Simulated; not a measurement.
# Zn2Cr4S8, r2SCAN: a self-consistent calculation at fixed positions

Program: an electronic-structure code (development build), plane waves with its own PAW datasets. The cell matches entry 9006521 of the Crystallography Open Database, at 0.993 times its volume per atom.

## Input

Lengths are in Å, energies in eV and positions fractional. Keys for the starting density, mixing and convergence are left out.

```yaml
crystal:
  lattice:
    - [0.0, 4.9751335, 4.9751335]
    - [4.9751335, 0.0, 4.9751335]
    - [4.9751335, 4.9751335, 0.0]
  atoms:
    - { symbol: Zn, position: [0.125, 0.125, 0.125] }
    - { symbol: Zn, position: [0.875, 0.875, 0.875] }
    - { symbol: Cr, position: [0.5, 0.5, 0.5] }
    - { symbol: Cr, position: [0.0, 0.5, 0.5] }
    - { symbol: Cr, position: [0.5, 0.5, 0.0] }
    - { symbol: Cr, position: [0.5, 0.0, 0.5] }
    - { symbol: S, position: [0.25958, 0.25958, 0.25958] }
    - { symbol: S, position: [0.27874, 0.74042, 0.74042] }
    - { symbol: S, position: [0.25958, 0.25958, 0.72126] }
    - { symbol: S, position: [0.74042, 0.27874, 0.74042] }
    - { symbol: S, position: [0.72126, 0.25958, 0.25958] }
    - { symbol: S, position: [0.74042, 0.74042, 0.74042] }
    - { symbol: S, position: [0.25958, 0.72126, 0.25958] }
    - { symbol: S, position: [0.74042, 0.74042, 0.27874] }
kpoints:
  mp_grid: { grid: [3, 3, 3], shift: [0.0, 0.0, 0.0] }
magnetization:
  spin_polarized: false
scf:
  occupations: { method: fermi_dirac, width: 0.045 }
  lower_state_search: "off"
hamiltonian:
  pseudopotentials: { kind: paw }
  xc: r2scan
basis:
  ecutwfc: 500
```

## Result

- Free energy: -27435.3968 eV per cell, -1959.6712 eV per atom (its zero depends on the PAW datasets)
- Energy extrapolated to zero smearing: -27435.3521 eV per cell
- Valence electrons: 128
- k-points at the start of the run: 4
- Spin: not polarised

Electrons near each atom are the smooth valence density's integral over a sphere (radii in Å: Zn 1.40, Cr 1.40, S 1.32). The spheres may overlap, only waves up to 11 Å⁻¹ are summed, and the values aren't ionic charges.

| Atom | Electrons |
|---|---|
| Zn 1 | 11.51 |
| Zn 2 | 11.51 |
| Cr 3 | 13.47 |
| Cr 4 | 13.47 |
| Cr 5 | 13.47 |
| Cr 6 | 13.47 |
| S 7 | 5.48 |
| S 8 | 5.48 |
| S 9 | 5.48 |
| S 10 | 5.48 |
| S 11 | 5.48 |
| S 12 | 5.48 |
| S 13 | 5.48 |
| S 14 | 5.48 |

Long-wave Fourier components of the smooth valence density, as its integral over the cell times exp(-iG·r), in electrons:

| h k l | d, Å | Re | Im |
|---|---|---|---|
| 0 0 1 | 5.745 | -13.0 | 0.00 |
| 0 1 0 | 5.745 | -13.0 | 0.00 |
| 1 0 0 | 5.745 | -13.0 | 0.00 |
| 1 1 1 | 5.745 | 13.0 | 0.00 |
| 0 1 -1 | 3.518 | 18.5 | 0.00 |
| 1 0 -1 | 3.518 | 18.5 | 0.00 |
| 1 1 2 | 3.518 | -18.5 | 0.00 |
| 1 2 1 | 3.518 | -18.5 | 0.00 |
| 1 -1 0 | 3.518 | 18.5 | 0.00 |
| 2 1 1 | 3.518 | -18.5 | 0.00 |
| 0 1 2 | 3.000 | -29.9 | 0.00 |
| 0 2 1 | 3.000 | -29.9 | 0.00 |
| 1 0 2 | 3.000 | -29.9 | 0.00 |
| 1 1 -1 | 3.000 | 29.9 | 0.00 |

This state isn't known to be the ground state.
